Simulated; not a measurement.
# Se8Na8K8, r2SCAN: a self-consistent calculation at fixed positions

Program: an electronic-structure code (development build), plane waves with its own PAW datasets. The cell is strained, with displaced atoms. It was generated, and needn't be a real material.

## Input

Lengths are in Å, energies in eV and positions fractional. Keys for the starting density, mixing and convergence are left out.

```yaml
crystal:
  lattice:
    - [8.135746, -0.025605, 0.063098]
    - [-0.030594, 9.80335, -0.020641]
    - [0.0677, -0.018535, 8.832328]
  atoms:
    - { symbol: Se, position: [0.221532, 0.12815, 0.39703] }
    - { symbol: Se, position: [0.22325, 0.625352, 0.386886] }
    - { symbol: Se, position: [0.268959, 0.376701, 0.892756] }
    - { symbol: Se, position: [0.270626, 0.873764, 0.895623] }
    - { symbol: Se, position: [0.722416, 0.124189, 0.102252] }
    - { symbol: Se, position: [0.725157, 0.624803, 0.108635] }
    - { symbol: Se, position: [0.776344, 0.37134, 0.606676] }
    - { symbol: Se, position: [0.781476, 0.876463, 0.61347] }
    - { symbol: Na, position: [0.356696, 0.125754, 0.069657] }
    - { symbol: Na, position: [0.352753, 0.627129, 0.073926] }
    - { symbol: Na, position: [0.152533, 0.373265, 0.570483] }
    - { symbol: Na, position: [0.143499, 0.879638, 0.572778] }
    - { symbol: Na, position: [0.854884, 0.127452, 0.423638] }
    - { symbol: Na, position: [0.849442, 0.62633, 0.426683] }
    - { symbol: Na, position: [0.652191, 0.37176, 0.930773] }
    - { symbol: Na, position: [0.648604, 0.879174, 0.928397] }
    - { symbol: K, position: [0.482734, 0.127411, 0.677706] }
    - { symbol: K, position: [0.487517, 0.625992, 0.687332] }
    - { symbol: K, position: [0.00772, 0.382095, 0.185048] }
    - { symbol: K, position: [0.020765, 0.870281, 0.182684] }
    - { symbol: K, position: [0.992858, 0.125996, 0.812024] }
    - { symbol: K, position: [0.993304, 0.620305, 0.812035] }
    - { symbol: K, position: [0.513264, 0.37757, 0.305949] }
    - { symbol: K, position: [0.523889, 0.869532, 0.319792] }
kpoints:
  mp_grid: { grid: [3, 2, 2], shift: [0.5, 0.5, 0.0] }
magnetization:
  spin_polarized: false
scf:
  occupations: { method: fermi_dirac }
  lower_state_search: "off"
hamiltonian:
  pseudopotentials: { kind: paw }
  xc: r2scan
basis:
  ecutwfc: 500
```

## Result

- Free energy: -68105.0614 eV per cell, -2837.7109 eV per atom (its zero depends on the PAW datasets)
- Energy extrapolated to zero smearing: -68105.0614 eV per cell
- Valence electrons: 272
- k-points at the start of the run: 6
- Spin: not polarised

Electrons near each atom are the smooth valence density's integral over a sphere (radii in Å: Se 1.40, Na 1.40, K 1.40). The spheres may overlap, only waves up to 11 Å⁻¹ are summed, and the values aren't ionic charges.

| Atom | Electrons |
|---|---|
| Se 1 | 15.03 |
| Se 2 | 15.02 |
| Se 3 | 15.03 |
| Se 4 | 15.03 |
| Se 5 | 15.03 |
| Se 6 | 15.03 |
| Se 7 | 15.02 |
| Se 8 | 15.02 |
| Na 9 | 8.24 |
| Na 10 | 8.25 |
| Na 11 | 8.26 |
| Na 12 | 8.25 |
| Na 13 | 8.25 |
| Na 14 | 8.25 |
| Na 15 | 8.24 |
| Na 16 | 8.24 |
| K 17 | 7.83 |
| K 18 | 7.82 |
| K 19 | 7.83 |
| K 20 | 7.84 |
| K 21 | 7.83 |
| K 22 | 7.83 |
| K 23 | 7.83 |
| K 24 | 7.83 |

Long-wave Fourier components of the smooth valence density, as the integral over the cell of the density times exp(-iG·r), in electrons:

| h k l | d, Å | Re | Im |
|---|---|---|---|
| 0 1 0 | 9.803 | -0.46 | -0.36 |
| 0 0 1 | 8.832 | 0.85 | -0.07 |
| 1 0 0 | 8.135 | 2.10 | -0.28 |
| 0 1 -1 | 6.575 | -1.78 | -1.09 |
| 0 1 1 | 6.548 | 0.76 | 3.17 |
| 1 -1 0 | 6.279 | -0.15 | 0.30 |
| 1 1 0 | 6.241 | 0.32 | 0.73 |
| 1 0 1 | 6.030 | -25.5 | 1.53 |
| 1 0 -1 | 5.938 | -26.6 | -1.12 |
| 1 -1 1 | 5.153 | -3.22 | 0.82 |
| 1 1 1 | 5.119 | 0.42 | 0.87 |
| 1 -1 -1 | 5.083 | -2.20 | -0.91 |
| 1 1 -1 | 5.075 | 0.85 | 1.55 |
| 0 2 0 | 4.902 | -1.04 | -0.08 |

This state isn't known to be the ground state.
